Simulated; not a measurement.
# Bi6Ca4, a composed functional: a self-consistent calculation at fixed positions

Program: an electronic-structure code (development build), plane waves with its own PAW datasets. The cell is a known structure type with other elements put in, then strained and with its atoms displaced. It was generated, and needn't be a real material.

## Input

Lengths are in Å, energies in eV and positions fractional. Keys for the starting density, mixing and convergence are left out.

```yaml
crystal:
  lattice:
    - [8.286848, 0.128564, 0.100849]
    - [0.128564, 8.340066, 0.085634]
    - [0.058856, 0.049976, 4.753829]
  atoms:
    - { symbol: Bi, position: [0.38079, 0.863037, 0.471453] }
    - { symbol: Bi, position: [0.066605, 0.353712, 0.515298] }
    - { symbol: Bi, position: [0.676565, 0.11711, 0.489194] }
    - { symbol: Bi, position: [0.898229, 0.605583, 0.470244] }
    - { symbol: Bi, position: [0.94699, 0.956327, 0.429632] }
    - { symbol: Bi, position: [0.48955, 0.460054, 0.56864] }
    - { symbol: Ca, position: [0.190499, 0.681327, 0.955983] }
    - { symbol: Ca, position: [0.30901, 0.193972, 0.050632] }
    - { symbol: Ca, position: [0.839213, 0.336372, 0.015343] }
    - { symbol: Ca, position: [0.681093, 0.79866, 0.007996] }
kpoints:
  mp_grid: { grid: [2, 2, 4], shift: [0.5, 0.0, 0.0] }
magnetization:
  spin_polarized: false
scf:
  occupations: { method: fermi_dirac }
  lower_state_search: "off"
hamiltonian:
  pseudopotentials: { kind: paw }
  xc:
    exchange: { pbe: { weight: 1.0, kappa: 0.964, mu: 0.2641 } }
    correlation: pbesol
basis:
  ecutwfc: 420
```

## Result

- Free energy: -82312.7863 eV per cell, -8231.2786 eV per atom (its zero depends on the PAW datasets)
- Energy extrapolated to zero smearing: -82312.7114 eV per cell
- Valence electrons: 130
- k-points at the start of the run: 8
- Spin: not polarised

Electrons near each atom are the smooth valence density's integral over a sphere (radii in Å: Bi 1.40, Ca 1.40). The spheres may overlap, only waves up to 11 Å⁻¹ are summed, and the values aren't ionic charges.

| Atom | Electrons |
|---|---|
| Bi 1 | 12.92 |
| Bi 2 | 13.17 |
| Bi 3 | 13.04 |
| Bi 4 | 13.17 |
| Bi 5 | 13.03 |
| Bi 6 | 12.81 |
| Ca 7 | 8.38 |
| Ca 8 | 8.34 |
| Ca 9 | 8.50 |
| Ca 10 | 8.39 |

Long-wave Fourier components of the smooth valence density, as its integral over the cell times exp(-iG·r), in electrons:

| h k l | d, Å | Re | Im |
|---|---|---|---|
| 0 1 0 | 8.336 | -2.70 | -0.34 |
| 1 0 0 | 8.282 | 7.63 | 8.11 |
| 1 1 0 | 5.967 | -4.33 | 2.47 |
| 1 -1 0 | 5.787 | -9.61 | 5.19 |
| 0 0 1 | 4.752 | -36.3 | -5.34 |
| 0 2 0 | 4.168 | -1.44 | 11.0 |
| 1 0 1 | 4.165 | -0.87 | -13.1 |
| 0 1 1 | 4.165 | -0.73 | -9.20 |
| 2 0 0 | 4.141 | 5.32 | 13.2 |
| 0 1 -1 | 4.093 | -3.14 | 12.1 |
| 1 0 -1 | 4.080 | -7.48 | -0.54 |
| 1 1 1 | 3.776 | -7.34 | -0.53 |
| 1 2 0 | 3.769 | 6.91 | 7.27 |
| 2 1 0 | 3.755 | -19.0 | 0.17 |

This state isn't known to be the ground state.
